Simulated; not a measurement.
# Se4Sb2Tl2, PBE: a self-consistent calculation at fixed positions

Program: an electronic-structure code (development build), plane waves with its own PAW datasets. The cell matches entry 1530590 of the Crystallography Open Database, at 0.994 times its volume per atom.

## Input

Lengths are in Å, energies in eV and positions fractional. Keys for the starting density, mixing and convergence are left out.

```yaml
crystal:
  lattice:
    - [4.1714, 0.0, 0.0]
    - [0.0, 4.490742, 0.0]
    - [0.0, 0.0, 11.975312]
  atoms:
    - { symbol: Se, position: [0.0, 0.5, 0.272] }
    - { symbol: Se, position: [0.5, 0.5, 0.772] }
    - { symbol: Se, position: [0.0, 0.5, 0.728] }
    - { symbol: Se, position: [0.5, 0.5, 0.228] }
    - { symbol: Sb, position: [0.0, 0.0, 0.0] }
    - { symbol: Sb, position: [0.5, 0.0, 0.5] }
    - { symbol: Tl, position: [0.5, 0.5, 0.0] }
    - { symbol: Tl, position: [0.0, 0.5, 0.5] }
kpoints:
  mp_grid: { grid: [4, 4, 2], shift: [0.5, 0.5, 0.0] }
magnetization:
  spin_polarized: false
scf:
  occupations: { method: fermi_dirac }
  lower_state_search: "off"
hamiltonian:
  pseudopotentials: { kind: paw }
  xc: pbe
basis:
  ecutwfc: 420
```

## Result

- Free energy: -57726.7452 eV per cell, -7215.8431 eV per atom (its zero depends on the PAW datasets)
- Energy extrapolated to zero smearing: -57726.6340 eV per cell
- Valence electrons: 120
- k-points at the start of the run: 8
- Spin: not polarised

Electrons near each atom are the smooth valence density's integral over a sphere (radii in Å: Se 1.40, Sb 1.40, Tl 1.40). The spheres may overlap, only waves up to 11 Å⁻¹ are summed, and the values aren't ionic charges.

| Atom | Electrons |
|---|---|
| Se 1 | 15.49 |
| Se 2 | 15.49 |
| Se 3 | 15.49 |
| Se 4 | 15.49 |
| Sb 5 | 12.95 |
| Sb 6 | 12.95 |
| Tl 7 | 11.36 |
| Tl 8 | 11.36 |

Long-wave Fourier components of the smooth valence density, as the integral over the cell of the density times exp(-iG·r), in electrons:

| h k l | d, Å | Re | Im |
|---|---|---|---|
| 0 0 2 | 5.988 | -7.71 | 0.00 |
| 0 1 0 | 4.491 | -48.7 | 0.00 |
| 1 0 1 | 3.939 | -2.99 | 0.00 |
| 1 0 -1 | 3.939 | -2.99 | 0.00 |
| 0 1 2 | 3.593 | 50.0 | 0.00 |
| 0 1 -2 | 3.593 | 50.0 | 0.00 |
| 0 0 4 | 2.994 | 68.2 | 0.00 |
| 1 1 1 | 2.961 | 37.0 | 0.00 |
| 1 1 -1 | 2.961 | 37.0 | 0.00 |
| 1 -1 1 | 2.961 | 37.0 | 0.00 |
| 1 -1 -1 | 2.961 | 37.0 | 0.00 |
| 1 0 3 | 2.884 | 21.0 | 0.00 |
| 1 0 -3 | 2.884 | 21.0 | 0.00 |
| 0 1 4 | 2.491 | -28.3 | 0.00 |

This state isn't known to be the ground state.
